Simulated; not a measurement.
# YbRe4Ga8, a composed functional: a self-consistent calculation at fixed positions

Program: an electronic-structure code (development build), plane waves with its own PAW datasets. The cell is a known structure type with other elements put in, at an estimated volume. It was generated, and needn't be a real material.

## Input

Lengths are in Å, energies in eV and positions fractional. Keys for the starting density, mixing and convergence are left out.

```yaml
crystal:
  lattice:
    - [0.0, 0.0, 5.25555694]
    - [4.41127283, -4.41127283, 2.62777847]
    - [4.41127283, 4.41127283, -2.62777847]
  atoms:
    - { symbol: Yb, position: [0.0, 0.0, 0.0] }
    - { symbol: Re, position: [0.5, 0.0, 0.5] }
    - { symbol: Re, position: [0.5, 0.5, 0.0] }
    - { symbol: Re, position: [0.0, 0.0, 0.5] }
    - { symbol: Re, position: [0.0, 0.5, 0.0] }
    - { symbol: Ga, position: [0.0, 0.34633, 0.34633] }
    - { symbol: Ga, position: [0.34633, 0.65367, 0.34633] }
    - { symbol: Ga, position: [0.0, 0.65367, 0.65367] }
    - { symbol: Ga, position: [0.65367, 0.34633, 0.65367] }
    - { symbol: Ga, position: [0.5, 0.78473, 0.78473] }
    - { symbol: Ga, position: [0.28473, 0.21527, 0.78473] }
    - { symbol: Ga, position: [0.5, 0.21527, 0.21527] }
    - { symbol: Ga, position: [0.71527, 0.78473, 0.21527] }
kpoints:
  mp_grid: { grid: [4, 3, 3], shift: [0.5, 0.0, 0.0] }
magnetization:
  spin_polarized: false
scf:
  occupations: { method: gaussian, width: 0.1578 }
  lower_state_search: standard
hamiltonian:
  pseudopotentials: { kind: paw }
  xc: { exchange: r2scan, correlation: pbe }
basis:
  ecutwfc: 500
```

## Result

- Free energy: -87637.3478 eV per cell, -6741.3344 eV per atom (its zero depends on the PAW datasets)
- Energy extrapolated to zero smearing: -87637.3087 eV per cell
- Valence electrons: 188
- k-points at the start of the run: 12
- Spin: not polarised

Electrons near each atom are the smooth valence density's integral over a sphere (radii in Å: Yb 1.40, Re 1.40, Ga 1.40). The spheres may overlap, only waves up to 11 Å⁻¹ are summed, and the values aren't ionic charges.

| Atom | Electrons |
|---|---|
| Yb 1 | 22.08 |
| Re 2 | 13.97 |
| Re 3 | 13.97 |
| Re 4 | 13.97 |
| Re 5 | 13.97 |
| Ga 6 | 12.22 |
| Ga 7 | 12.22 |
| Ga 8 | 12.22 |
| Ga 9 | 12.22 |
| Ga 10 | 12.43 |
| Ga 11 | 12.43 |
| Ga 12 | 12.43 |
| Ga 13 | 12.43 |

Long-wave Fourier components of the smooth valence density, as its integral over the cell times exp(-iG·r), in electrons:

| h k l | d, Å | Re | Im |
|---|---|---|---|
| 0 0 1 | 6.239 | 4.98 | 0.00 |
| 0 1 0 | 6.239 | 4.98 | 0.00 |
| 1 0 0 | 4.515 | 2.86 | 0.00 |
| 1 0 -1 | 4.515 | 2.86 | 0.00 |
| 1 1 0 | 4.515 | 2.86 | 0.00 |
| 1 1 -1 | 4.515 | 2.87 | 0.00 |
| 0 1 1 | 4.411 | -9.37 | 0.00 |
| 0 1 -1 | 4.411 | -9.36 | 0.00 |
| 1 1 1 | 3.155 | 12.6 | 0.00 |
| 1 2 0 | 3.155 | 12.6 | 0.00 |
| 1 2 -1 | 3.155 | 12.6 | 0.00 |
| 1 -1 -1 | 3.155 | 12.6 | 0.00 |
| 1 0 1 | 3.155 | 12.6 | 0.00 |
| 1 0 -2 | 3.155 | 12.6 | 0.00 |

This state isn't known to be the ground state.
